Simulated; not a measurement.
# Ga2B2O6, r2SCAN0: a self-consistent calculation at fixed positions

Program: an electronic-structure code (development build), plane waves with its own PAW datasets. The cell is strained, with displaced atoms. It was generated, and needn't be a real material.

## Input

Lengths are in Å, energies in eV and positions fractional. Keys for the starting density, mixing and convergence are left out.

```yaml
crystal:
  lattice:
    - [2.292084, 3.85148, 0.013349]
    - [-2.343822, 3.881351, -0.077573]
    - [0.111392, -2.616006, 4.72321]
  atoms:
    - { symbol: Ga, position: [0.998625, 0.990181, 0.991845] }
    - { symbol: Ga, position: [0.499012, 0.480911, 0.490123] }
    - { symbol: B, position: [0.25054, 0.226292, 0.738461] }
    - { symbol: B, position: [0.736897, 0.756688, 0.276169] }
    - { symbol: O, position: [0.552104, 0.949201, 0.765735] }
    - { symbol: O, position: [0.241134, 0.543867, 0.751538] }
    - { symbol: O, position: [0.957383, 0.246398, 0.740716] }
    - { symbol: O, position: [0.435327, 0.049876, 0.250513] }
    - { symbol: O, position: [0.765732, 0.445037, 0.256566] }
    - { symbol: O, position: [0.040269, 0.750345, 0.241815] }
kpoints:
  mp_grid: { grid: [3, 3, 3], shift: [0, 0, 0] }
magnetization:
  spin_polarized: false
scf:
  occupations: { method: fermi_dirac }
hamiltonian:
  pseudopotentials: { kind: paw }
  xc: r2scan0
basis:
  ecutwfc: 500
```

## Result

The hybrid ran on the mesh above. Its free energy and density were then corrected to a 5×5×4 mesh, by adding the change that an r2SCAN run showed between the two meshes.

- Free energy: -11307.8116 eV per cell, -1130.7812 eV per atom (its zero depends on the PAW datasets)
- Valence electrons: 68
- k-points at the start of the run: 14
- Spin: not polarised

Electrons near each atom are the smooth valence density's integral over a sphere (radii in Å: Ga 1.40, B 1.15, O 0.95). The spheres may overlap, only waves up to 11 Å⁻¹ are summed, and the values aren't ionic charges.

| Atom | Electrons |
|---|---|
| Ga 1 | 12.85 |
| Ga 2 | 12.64 |
| B 3 | 5.87 |
| B 4 | 5.32 |
| O 5 | 6.02 |
| O 6 | 5.99 |
| O 7 | 6.08 |
| O 8 | 6.01 |
| O 9 | 6.05 |
| O 10 | 5.94 |

Long-wave Fourier components of the smooth valence density, as the integral over the cell of the density times exp(-iG·r), in electrons:

| h k l | d, Å | Re | Im |
|---|---|---|---|
| 0 0 1 | 4.699 | -0.10 | -0.10 |
| 1 0 0 | 3.831 | 1.04 | -0.34 |
| 0 1 0 | 3.803 | 0.41 | -0.86 |
| 1 1 -1 | 3.744 | 0.25 | 0.36 |
| 0 1 -1 | 3.541 | 13.2 | 1.23 |
| 1 0 -1 | 3.410 | 12.1 | -1.01 |
| 1 1 0 | 3.367 | 11.3 | 1.28 |
| 1 0 1 | 2.664 | 21.4 | 0.62 |
| 1 1 -2 | 2.625 | 22.3 | 1.32 |
| 0 1 1 | 2.589 | 21.7 | 3.10 |
| 0 1 -2 | 2.351 | 0.31 | -0.34 |
| 0 0 2 | 2.349 | -8.31 | 2.24 |
| 1 -1 0 | 2.316 | 6.45 | -1.36 |
| 1 0 -2 | 2.268 | -0.05 | 1.92 |

This state isn't known to be the ground state.
